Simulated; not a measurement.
# B2Co2Gd, a composed functional: a self-consistent calculation at fixed positions

Program: an electronic-structure code (development build), plane waves with its own PAW datasets. The cell is a known structure type with other elements put in, then strained and with its atoms displaced. It was generated, and needn't be a real material.

## Input

Lengths are in Å, energies in eV and positions fractional. Keys for the starting density, mixing and convergence are left out.

```yaml
crystal:
  lattice:
    - [0.034411, 3.50543, -0.041032]
    - [3.60598, 0.034411, 0.02856]
    - [1.781604, 1.825366, -4.772804]
  atoms:
    - { symbol: B, position: [0.380245, 0.380577, 0.252258] }
    - { symbol: B, position: [0.632864, 0.617682, 0.73955] }
    - { symbol: Co, position: [0.73564, 0.254001, 0.508845] }
    - { symbol: Co, position: [0.243781, 0.761571, 0.501336] }
    - { symbol: Gd, position: [0.009547, 0.978793, 0.01553] }
kpoints:
  mp_grid: { grid: [6, 5, 4], shift: [0.0, 0.0, 0.0] }
magnetization:
  spin_polarized: false
scf:
  occupations: { method: tetrahedron }
hamiltonian:
  pseudopotentials: { kind: paw }
  xc: { exchange: r2scan, correlation: pbe }
basis:
  ecutwfc: 500
```

## Result

- Free energy: -19913.5594 eV per cell, -3982.7119 eV per atom (its zero depends on the PAW datasets)
- Valence electrons: 58
- k-points at the start of the run: 62
- Spin: not polarised

Electrons near each atom are the smooth valence density's integral over a sphere (radii in Å: B 1.15, Co 1.39, Gd 1.40). The spheres may overlap, only waves up to 11 Å⁻¹ are summed, and the values aren't ionic charges.

| Atom | Electrons |
|---|---|
| B 1 | 2.82 |
| B 2 | 2.86 |
| Co 3 | 17.26 |
| Co 4 | 17.26 |
| Gd 5 | 15.93 |

Long-wave Fourier components of the smooth valence density, as its integral over the cell times exp(-iG·r), in electrons:

| h k l | d, Å | Re | Im |
|---|---|---|---|
| 0 0 1 | 4.765 | -16.1 | -0.43 |
| 0 1 0 | 3.390 | 9.70 | 1.50 |
| 0 1 1 | 3.354 | 9.41 | 0.35 |
| 1 0 1 | 3.314 | 9.14 | -1.76 |
| 1 0 0 | 3.264 | 8.40 | -0.64 |
| 1 1 1 | 2.538 | -11.9 | 0.14 |
| 1 -1 0 | 2.489 | -11.9 | -4.36 |
| 0 1 -1 | 2.403 | 8.42 | 1.91 |
| 0 0 2 | 2.383 | 28.2 | -3.11 |
| 1 0 2 | 2.382 | 9.85 | -2.08 |
| 0 1 2 | 2.364 | 9.06 | -0.37 |
| 1 0 -1 | 2.326 | 10.3 | 0.32 |
| 1 1 2 | 2.245 | 28.5 | -1.95 |
| 1 1 0 | 2.235 | 28.6 | 0.88 |

This state isn't known to be the ground state.
